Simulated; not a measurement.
# S4ZnIn2, PBE: a self-consistent calculation at fixed positions

Program: an electronic-structure code (development build), plane waves with its own PAW datasets. The cell is strained, with displaced atoms. It was generated, and needn't be a real material.

## Input

Lengths are in Å, energies in eV and positions fractional. Keys for the starting density, mixing and convergence are left out.

```yaml
crystal:
  lattice:
    - [3.840556, 0.003054, 0.003539]
    - [-1.917633, 3.333053, -0.00552]
    - [-1.908042, 1.096102, 12.338973]
  atoms:
    - { symbol: S, position: [0.476153, 0.512625, 0.366776], spin: 0.1429 }
    - { symbol: S, position: [0.321068, 0.71162, 0.862045], spin: 0.1429 }
    - { symbol: S, position: [0.880459, 0.173686, 0.60231], spin: 0.1429 }
    - { symbol: S, position: [0.093167, 0.038275, 0.139779], spin: 0.1429 }
    - { symbol: Zn, position: [0.362187, 0.638923, 0.178424], spin: 0.1429 }
    - { symbol: In, position: [0.128438, 0.821442, 0.488794], spin: 0.1429 }
    - { symbol: In, position: [0.835373, 0.984712, 0.812003], spin: 0.1429 }
kpoints:
  mp_grid: { grid: [5, 5, 2], shift: [0.0, 0.5, 0.5] }
magnetization:
  spin_polarized: true
scf:
  occupations: { method: fermi_dirac, width: 0.0703 }
hamiltonian:
  pseudopotentials: { kind: paw }
  xc: pbe
basis:
  ecutwfc: 420
total_charge: -1.0
```

## Result

- Free energy: -18114.8306 eV per cell, -2587.8329 eV per atom (its zero depends on the PAW datasets)
- Energy extrapolated to zero smearing: -18114.8101 eV per cell
- Valence electrons: 63
- k-points at the start of the run: 25
- Spin: collinear, with every site's spin moment under 0.01 μB

Electrons near each atom are the smooth valence density's integral over a sphere (radii in Å: S 1.32, Zn 1.40, In 1.40). The spheres may overlap, only waves up to 11 Å⁻¹ are summed, and the values aren't ionic charges.

| Atom | Electrons |
|---|---|
| S 1 | 5.42 |
| S 2 | 6.10 |
| S 3 | 5.42 |
| S 4 | 5.58 |
| Zn 5 | 11.72 |
| In 6 | 11.52 |
| In 7 | 12.24 |

Long-wave Fourier components of the smooth valence density, as its integral over the cell times exp(-iG·r), in electrons:

| h k l | d, Å | Re | Im |
|---|---|---|---|
| 0 0 1 | 12.342 | -3.68 | -0.78 |
| 0 0 2 | 6.171 | -4.45 | 1.04 |
| 0 0 3 | 4.114 | -29.4 | -2.09 |
| 0 1 0 | 3.322 | 6.67 | 14.7 |
| 1 0 0 | 3.317 | 4.49 | -8.58 |
| 1 -1 -1 | 3.312 | 5.43 | 12.5 |
| 0 1 1 | 3.280 | 4.29 | 11.9 |
| 1 0 -1 | 3.277 | 8.16 | -7.81 |
| 1 -1 0 | 3.275 | 3.20 | 12.1 |
| 0 1 -1 | 3.139 | -5.29 | -12.8 |
| 1 0 1 | 3.134 | -18.5 | 10.2 |
| 1 -1 -2 | 3.127 | -8.13 | -18.9 |
| 0 0 4 | 3.086 | -4.74 | 0.71 |
| 0 1 2 | 3.038 | -0.75 | 4.07 |

This state isn't known to be the ground state.
